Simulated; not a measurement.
# YbCuGa3, PBE: a self-consistent calculation at fixed positions

Program: an electronic-structure code (development build), plane waves with its own PAW datasets. The cell is a known structure type with other elements put in, at an estimated volume. It was generated, and needn't be a real material.

## Input

Lengths are in Å, energies in eV and positions fractional. Keys for the starting density, mixing and convergence are left out.

```yaml
crystal:
  lattice:
    - [0.0, 3.987704, 0.0]
    - [3.987704, 0.0, 0.0]
    - [1.993852, 1.993852, -5.079197]
  atoms:
    - { symbol: Yb, position: [0.1483, 0.1483, 0.7034] }
    - { symbol: Cu, position: [0.52047, 0.52047, 0.95906] }
    - { symbol: Ga, position: [0.89813, 0.39813, 0.20374] }
    - { symbol: Ga, position: [0.39813, 0.89813, 0.20374] }
    - { symbol: Ga, position: [0.74362, 0.74362, 0.51276] }
kpoints:
  mp_grid: { grid: [5, 5, 4], shift: [0.0, 0.0, 0.0] }
magnetization:
  spin_polarized: false
scf:
  occupations: { method: fermi_dirac }
  lower_state_search: "off"
hamiltonian:
  pseudopotentials: { kind: paw }
  xc: pbe
basis:
  ecutwfc: 420
```

## Result

- Free energy: -31770.8764 eV per cell, -6354.1753 eV per atom (its zero depends on the PAW datasets)
- Energy extrapolated to zero smearing: -31770.8060 eV per cell
- Valence electrons: 82
- k-points at the start of the run: 33
- Spin: not polarised

Electrons near each atom are the smooth valence density's integral over a sphere (radii in Å: Yb 1.40, Cu 1.40, Ga 1.40). The spheres may overlap, only waves up to 11 Å⁻¹ are summed, and the values aren't ionic charges.

| Atom | Electrons |
|---|---|
| Yb 1 | 22.06 |
| Cu 2 | 19.00 |
| Ga 3 | 12.30 |
| Ga 4 | 12.30 |
| Ga 5 | 12.36 |

Long-wave Fourier components of the smooth valence density, as its integral over the cell times exp(-iG·r), in electrons:

| h k l | d, Å | Re | Im |
|---|---|---|---|
| 0 0 1 | 5.079 | 5.90 | 3.47 |
| 0 1 0 | 3.712 | -5.21 | -2.58 |
| 0 1 1 | 3.712 | -5.21 | 2.58 |
| 1 0 0 | 3.712 | -5.21 | -2.58 |
| 1 0 1 | 3.712 | -5.21 | 2.58 |
| 1 1 1 | 2.820 | 21.1 | 0.00 |
| 1 -1 0 | 2.820 | 21.1 | 0.00 |
| 0 1 2 | 2.581 | -25.5 | 8.24 |
| 0 1 -1 | 2.581 | -25.5 | -8.25 |
| 1 0 2 | 2.581 | -25.5 | 8.24 |
| 1 0 -1 | 2.581 | -25.5 | -8.25 |
| 0 0 2 | 2.540 | -6.22 | -11.9 |
| 1 1 0 | 2.465 | -4.13 | -33.2 |
| 1 1 2 | 2.465 | -4.13 | 33.1 |

This state isn't known to be the ground state.
